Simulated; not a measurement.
# Cs2Ag6S4, r2SCAN: a self-consistent calculation at fixed positions

Program: an electronic-structure code (development build), plane waves with its own PAW datasets. The cell is a known structure type with other elements put in, at an estimated volume. It was generated, and needn't be a real material.

## Input

Lengths are in Å, energies in eV and positions fractional. Keys for the starting density, mixing and convergence are left out.

```yaml
crystal:
  lattice:
    - [0.0, 4.385778, 0.0]
    - [8.26691, -2.192889, 0.0]
    - [3.453911, 0.0, -8.293406]
  atoms:
    - { symbol: Cs, position: [0.1369, 0.2738, 0.9542] }
    - { symbol: Cs, position: [0.8631, 0.7262, 0.0458] }
    - { symbol: Ag, position: [0.5903, 0.1806, 0.3615] }
    - { symbol: Ag, position: [0.4097, 0.8194, 0.6385] }
    - { symbol: S, position: [0.522, 0.044, 0.7704] }
    - { symbol: S, position: [0.478, 0.956, 0.2296] }
    - { symbol: Ag, position: [0.0566, 0.1132, 0.6005] }
    - { symbol: Ag, position: [0.9434, 0.8868, 0.3995] }
    - { symbol: S, position: [0.1945, 0.389, 0.3152] }
    - { symbol: S, position: [0.8055, 0.611, 0.6848] }
    - { symbol: Ag, position: [0.6891, 0.3782, 0.5585] }
    - { symbol: Ag, position: [0.3109, 0.6218, 0.4415] }
kpoints:
  mp_grid: { grid: [4, 3, 2], shift: [0.0, 0.5, 0.0] }
magnetization:
  spin_polarized: false
scf:
  occupations: { method: fermi_dirac }
  lower_state_search: "off"
hamiltonian:
  pseudopotentials: { kind: paw }
  xc: r2scan
basis:
  ecutwfc: 500
```

## Result

- Free energy: -60624.7403 eV per cell, -5052.0617 eV per atom (its zero depends on the PAW datasets)
- Energy extrapolated to zero smearing: -60624.7381 eV per cell
- Valence electrons: 156
- k-points at the start of the run: 14
- Spin: not polarised

Electrons near each atom are the smooth valence density's integral over a sphere (radii in Å: Cs 1.40, Ag 1.40, S 1.32). The spheres may overlap, only waves up to 11 Å⁻¹ are summed, and the values aren't ionic charges.

| Atom | Electrons |
|---|---|
| Cs 1 | 6.68 |
| Cs 2 | 6.68 |
| Ag 3 | 18.01 |
| Ag 4 | 18.01 |
| S 5 | 5.28 |
| S 6 | 5.28 |
| Ag 7 | 18.03 |
| Ag 8 | 18.03 |
| S 9 | 5.24 |
| S 10 | 5.24 |
| Ag 11 | 18.01 |
| Ag 12 | 18.01 |

Long-wave Fourier components of the smooth valence density, as its integral over the cell times exp(-iG·r), in electrons:

| h k l | d, Å | Re | Im |
|---|---|---|---|
| 0 0 1 | 8.293 | -73.8 | 0.00 |
| 0 1 0 | 7.631 | 16.2 | 0.00 |
| 0 1 1 | 7.150 | -6.25 | 0.00 |
| 0 1 -1 | 4.775 | -2.86 | 0.00 |
| 0 1 2 | 4.427 | -12.2 | 0.00 |
| 1 0 0 | 4.215 | -7.34 | 0.00 |
| 1 -1 0 | 4.215 | -7.34 | 0.00 |
| 0 0 2 | 4.147 | 21.3 | 0.00 |
| 0 2 1 | 4.120 | -1.15 | 0.00 |
| 1 0 1 | 3.930 | 10.4 | 0.00 |
| 1 -1 -1 | 3.930 | 10.4 | 0.00 |
| 0 2 0 | 3.816 | -14.0 | 0.00 |
| 1 0 -1 | 3.606 | 4.26 | 0.00 |
| 1 -1 1 | 3.606 | 4.26 | 0.00 |

This state isn't known to be the ground state.
